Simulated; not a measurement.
# Tl4Se4, PBE: a self-consistent calculation at fixed positions

Program: an electronic-structure code (development build), plane waves with its own PAW datasets. The cell is strained, with displaced atoms. It was generated, and needn't be a real material.

## Input

Lengths are in Å, energies in eV and positions fractional. Keys for the starting density, mixing and convergence are left out.

```yaml
crystal:
  lattice:
    - [-3.933067, 3.922474, 3.396554]
    - [3.944297, -3.93138, 3.41972]
    - [3.934813, 3.933126, -3.4068]
  atoms:
    - { symbol: Tl, position: [0.221921, 0.230839, 0.974344] }
    - { symbol: Tl, position: [0.773876, 0.74898, 0.031659] }
    - { symbol: Tl, position: [0.727954, 0.199023, 0.489825] }
    - { symbol: Tl, position: [0.28645, 0.797934, 0.482705] }
    - { symbol: Se, position: [0.67006, 0.200808, 0.854807] }
    - { symbol: Se, position: [0.143259, 0.288113, 0.4719] }
    - { symbol: Se, position: [0.271959, 0.783903, 0.097583] }
    - { symbol: Se, position: [0.805605, 0.638074, 0.495119] }
kpoints:
  mp_grid: { grid: [4, 4, 3], shift: [0.0, 0.5, 0.5] }
magnetization:
  spin_polarized: false
scf:
  occupations: { method: gaussian, width: 0.1476 }
  lower_state_search: "off"
hamiltonian:
  pseudopotentials: { kind: paw }
  xc: pbe
basis:
  ecutwfc: 420
```

## Result

- Free energy: -67653.3550 eV per cell, -8456.6694 eV per atom (its zero depends on the PAW datasets)
- Energy extrapolated to zero smearing: -67653.3517 eV per cell
- Valence electrons: 116
- k-points at the start of the run: 24
- Spin: not polarised

Electrons near each atom are the smooth valence density's integral over a sphere (radii in Å: Tl 1.40, Se 1.40). The spheres may overlap, only waves up to 11 Å⁻¹ are summed, and the values aren't ionic charges.

| Atom | Electrons |
|---|---|
| Tl 1 | 11.16 |
| Tl 2 | 11.23 |
| Tl 3 | 11.48 |
| Tl 4 | 11.41 |
| Se 5 | 15.07 |
| Se 6 | 14.96 |
| Se 7 | 15.03 |
| Se 8 | 14.93 |

Long-wave Fourier components of the smooth valence density, as its integral over the cell times exp(-iG·r), in electrons:

| h k l | d, Å | Re | Im |
|---|---|---|---|
| 0 0 1 | 5.564 | -8.07 | -2.07 |
| 1 -1 0 | 5.562 | -12.1 | -4.78 |
| 0 1 0 | 5.163 | 2.22 | -2.41 |
| 0 1 -1 | 5.155 | -8.06 | 3.51 |
| 1 0 -1 | 5.147 | 3.86 | -0.83 |
| 1 0 0 | 5.142 | 4.41 | 0.82 |
| 1 -1 -1 | 3.939 | 0.13 | 0.03 |
| 1 -1 1 | 3.928 | 5.07 | -5.74 |
| 1 1 -1 | 3.408 | 16.8 | 8.74 |
| 1 -2 0 | 3.134 | -32.5 | 6.70 |
| 0 1 1 | 3.131 | 26.3 | 6.37 |
| 1 -2 1 | 3.129 | 36.6 | -1.08 |
| 1 0 -2 | 3.127 | 22.8 | -2.24 |
| 0 1 -2 | 3.126 | -32.9 | 3.78 |

This state isn't known to be the ground state.
